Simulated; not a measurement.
# Ag2Ni2Lu, PBE with spin-orbit coupling: a self-consistent calculation at fixed positions

Program: an electronic-structure code (development build), plane waves with its own PAW datasets. The cell is a known structure type with other elements put in, then strained and with its atoms displaced. It was generated, and needn't be a real material.

## Input

Lengths are in Å, energies in eV and positions fractional. Keys for the starting density, mixing and convergence are left out.

```yaml
crystal:
  lattice:
    - [-0.004961, 4.048777, -0.031838]
    - [4.079459, -0.004961, -0.023504]
    - [2.065823, 2.060615, -4.963527]
  atoms:
    - { symbol: Ag, position: [0.358337, 0.367549, 0.249969] }
    - { symbol: Ag, position: [0.615793, 0.623338, 0.75304] }
    - { symbol: Ni, position: [0.753083, 0.250043, 0.500379], spin: 2, spin_axis: [0.3588, 0.35789, -0.86208] }
    - { symbol: Ni, position: [0.2456, 0.739781, 0.504355], spin: 2, spin_axis: [0.3588, 0.35789, -0.86208] }
    - { symbol: Lu, position: [6.3e-05, 0.999299, 0.008441] }
kpoints:
  mp_grid: { grid: [5, 5, 4], shift: [0.5, 0.0, 0.0] }
magnetization:
  noncollinear: true
  spin_orbit: true
scf:
  occupations: { method: fermi_dirac, width: 0.0962 }
hamiltonian:
  pseudopotentials: { kind: paw_fr }
  xc: pbe
basis:
  ecutwfc: 420
```

## Result

- Free energy: -41614.2304 eV per cell, -8322.8461 eV per atom (its zero depends on the PAW datasets)
- Energy extrapolated to zero smearing: -41614.1876 eV per cell
- Valence electrons: 99
- k-points at the start of the run: 100
- Spin: spinor wavefunctions, with every site's spin moment under 0.01 μB

Electrons near each atom are the smooth valence density's integral over a sphere (radii in Å: Ag 1.40, Ni 1.38, Lu 1.40). The spheres may overlap, only waves up to 11 Å⁻¹ are summed, and the values aren't ionic charges.

| Atom | Electrons |
|---|---|
| Ag 1 | 18.56 |
| Ag 2 | 18.54 |
| Ni 3 | 17.85 |
| Ni 4 | 17.83 |
| Lu 5 | 22.74 |

Long-wave Fourier components of the smooth valence density, as its integral over the cell times exp(-iG·r), in electrons:

| h k l | d, Å | Re | Im |
|---|---|---|---|
| 0 0 1 | 4.935 | -10.8 | -0.65 |
| 0 1 1 | 3.785 | -1.29 | -1.34 |
| 1 0 1 | 3.766 | -2.25 | -2.55 |
| 0 1 0 | 3.755 | -1.87 | -0.52 |
| 1 0 0 | 3.725 | -0.01 | -1.63 |
| 1 -1 0 | 2.877 | 14.4 | 1.95 |
| 1 1 1 | 2.870 | 14.2 | 1.06 |
| 0 1 2 | 2.576 | 30.3 | -1.43 |
| 1 0 2 | 2.573 | 30.3 | -0.72 |
| 0 1 -1 | 2.547 | 32.1 | 1.53 |
| 1 0 -1 | 2.534 | 30.0 | 2.21 |
| 1 1 2 | 2.502 | 41.1 | -1.27 |
| 1 -1 1 | 2.489 | 40.0 | -1.91 |
| 1 -1 -1 | 2.482 | 39.7 | 0.41 |

This state isn't known to be the ground state.
